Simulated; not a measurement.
# Ga2As2, a composed functional: a self-consistent calculation at fixed positions

Program: an electronic-structure code (development build), plane waves with its own PAW datasets. The cell is a known structure type with other elements put in, at an estimated volume. It was generated, and needn't be a real material.

## Input

Lengths are in Å, energies in eV and positions fractional. Keys for the starting density, mixing and convergence are left out.

```yaml
crystal:
  lattice:
    - [3.631666, 0.0, 0.0]
    - [-1.815833, 3.145119, 0.0]
    - [0.0, 0.0, 5.916175]
  atoms:
    - { symbol: Ga, position: [0.6667, 0.3333, 0.0] }
    - { symbol: Ga, position: [0.3334, 0.6667, 0.5] }
    - { symbol: As, position: [0.6667, 0.3333, 0.377] }
    - { symbol: As, position: [0.3334, 0.6667, 0.877] }
kpoints:
  mp_grid: { grid: [6, 6, 3], shift: [0.0, 0.0, 0.0] }
magnetization:
  spin_polarized: false
scf:
  occupations: { method: tetrahedron }
  lower_state_search: "off"
hamiltonian:
  pseudopotentials: { kind: paw }
  xc: { exchange: { rpbe: 0.75, pbe: 0.25 }, correlation: vwn5 }
basis:
  ecutwfc: 420
```

## Result

- Free energy: -17437.2066 eV per cell, -4359.3017 eV per atom (its zero depends on the PAW datasets)
- Valence electrons: 56
- k-points at the start of the run: 26
- Spin: not polarised

Electrons near each atom are the smooth valence density's integral over a sphere (radii in Å: Ga 1.40, As 1.40). The spheres may overlap, only waves up to 11 Å⁻¹ are summed, and the values aren't ionic charges.

| Atom | Electrons |
|---|---|
| Ga 1 | 12.97 |
| Ga 2 | 12.97 |
| As 3 | 14.88 |
| As 4 | 14.88 |

Long-wave Fourier components of the smooth valence density, as its integral over the cell times exp(-iG·r), in electrons:

| h k l | d, Å | Re | Im |
|---|---|---|---|
| 0 1 0 | 3.145 | -19.9 | 0.00 |
| 1 0 0 | 3.145 | -19.9 | 0.01 |
| 1 -1 0 | 3.145 | -19.9 | 0.01 |
| 0 0 2 | 2.958 | 18.7 | 20.2 |
| 0 1 1 | 2.777 | -11.7 | -3.18 |
| 0 1 -1 | 2.777 | 11.7 | -3.18 |
| 1 0 1 | 2.777 | 11.7 | 3.18 |
| 1 0 -1 | 2.777 | -11.7 | 3.19 |
| 1 -1 1 | 2.777 | -11.7 | -3.18 |
| 1 -1 -1 | 2.777 | 11.7 | -3.19 |
| 0 1 2 | 2.155 | -7.55 | -7.73 |
| 0 1 -2 | 2.155 | -7.55 | 7.73 |
| 1 0 2 | 2.155 | -7.56 | -7.73 |
| 1 0 -2 | 2.155 | -7.55 | 7.74 |

This state isn't known to be the ground state.
